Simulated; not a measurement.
# Cu3Na2Te2SbMg, PBE: a self-consistent calculation at fixed positions

Program: an electronic-structure code (development build), plane waves with its own PAW datasets. The cell is a stack of two films. It was generated, and needn't be a real material.

## Input

Lengths are in Å, energies in eV and positions fractional. Keys for the starting density, mixing and convergence are left out.

```yaml
crystal:
  lattice:
    - [4.274655, 0.004865, -0.000779]
    - [0.004865, 4.266613, -0.000595]
    - [-0.001924, -0.00147, 10.539662]
  atoms:
    - { symbol: Cu, position: [0.80703, 0.277895, 0.587696] }
    - { symbol: Cu, position: [0.265614, 0.780079, 0.601557] }
    - { symbol: Na, position: [0.242901, 0.282793, 0.365154] }
    - { symbol: Na, position: [0.742436, 0.802226, 0.155526] }
    - { symbol: Te, position: [0.239394, 0.263963, 0.058504] }
    - { symbol: Te, position: [0.792667, 0.74843, 0.453497] }
    - { symbol: Sb, position: [0.900283, 0.453349, 0.88469] }
    - { symbol: Mg, position: [0.391835, 0.957354, 0.89047] }
    - { symbol: Cu, position: [0.41346, 0.4961, 0.767405] }
kpoints:
  mp_grid: { grid: [4, 4, 2], shift: [0.0, 0.0, 0.0] }
magnetization:
  spin_polarized: false
scf:
  occupations: { method: fermi_dirac }
  lower_state_search: "off"
hamiltonian:
  pseudopotentials: { kind: paw }
  xc: pbe
basis:
  ecutwfc: 420
```

## Result

- Free energy: -45214.8822 eV per cell, -5023.8758 eV per atom (its zero depends on the PAW datasets)
- Energy extrapolated to zero smearing: -45214.8328 eV per cell
- Valence electrons: 132
- k-points at the start of the run: 20
- Spin: not polarised

Electrons near each atom are the smooth valence density's integral over a sphere (radii in Å: Cu 1.40, Na 1.40, Te 1.40, Sb 1.40, Mg 1.40). The spheres may overlap, only waves up to 11 Å⁻¹ are summed, and the values aren't ionic charges.

| Atom | Electrons |
|---|---|
| Cu 1 | 18.40 |
| Cu 2 | 18.49 |
| Na 3 | 8.31 |
| Na 4 | 8.29 |
| Te 5 | 14.47 |
| Te 6 | 14.31 |
| Sb 7 | 13.45 |
| Mg 8 | 9.40 |
| Cu 9 | 18.89 |

Long-wave Fourier components of the smooth valence density, as its integral over the cell times exp(-iG·r), in electrons:

| h k l | d, Å | Re | Im |
|---|---|---|---|
| 0 0 1 | 10.540 | -11.9 | 31.2 |
| 0 0 2 | 5.270 | 15.9 | -8.54 |
| 1 0 0 | 4.275 | -3.17 | -8.48 |
| 0 1 0 | 4.267 | -19.4 | -1.69 |
| 1 0 -1 | 3.962 | -14.5 | -1.40 |
| 1 0 1 | 3.961 | 2.71 | -23.5 |
| 0 1 -1 | 3.955 | -1.66 | 5.10 |
| 0 1 1 | 3.954 | -2.57 | -31.2 |
| 0 0 3 | 3.513 | -10.9 | 7.03 |
| 1 0 -2 | 3.320 | 17.5 | 10.8 |
| 1 0 2 | 3.319 | 17.1 | 6.02 |
| 0 1 -2 | 3.317 | 11.2 | 5.98 |
| 0 1 2 | 3.316 | 15.3 | -11.5 |
| 1 1 0 | 3.023 | -2.20 | -11.0 |

This state isn't known to be the ground state.
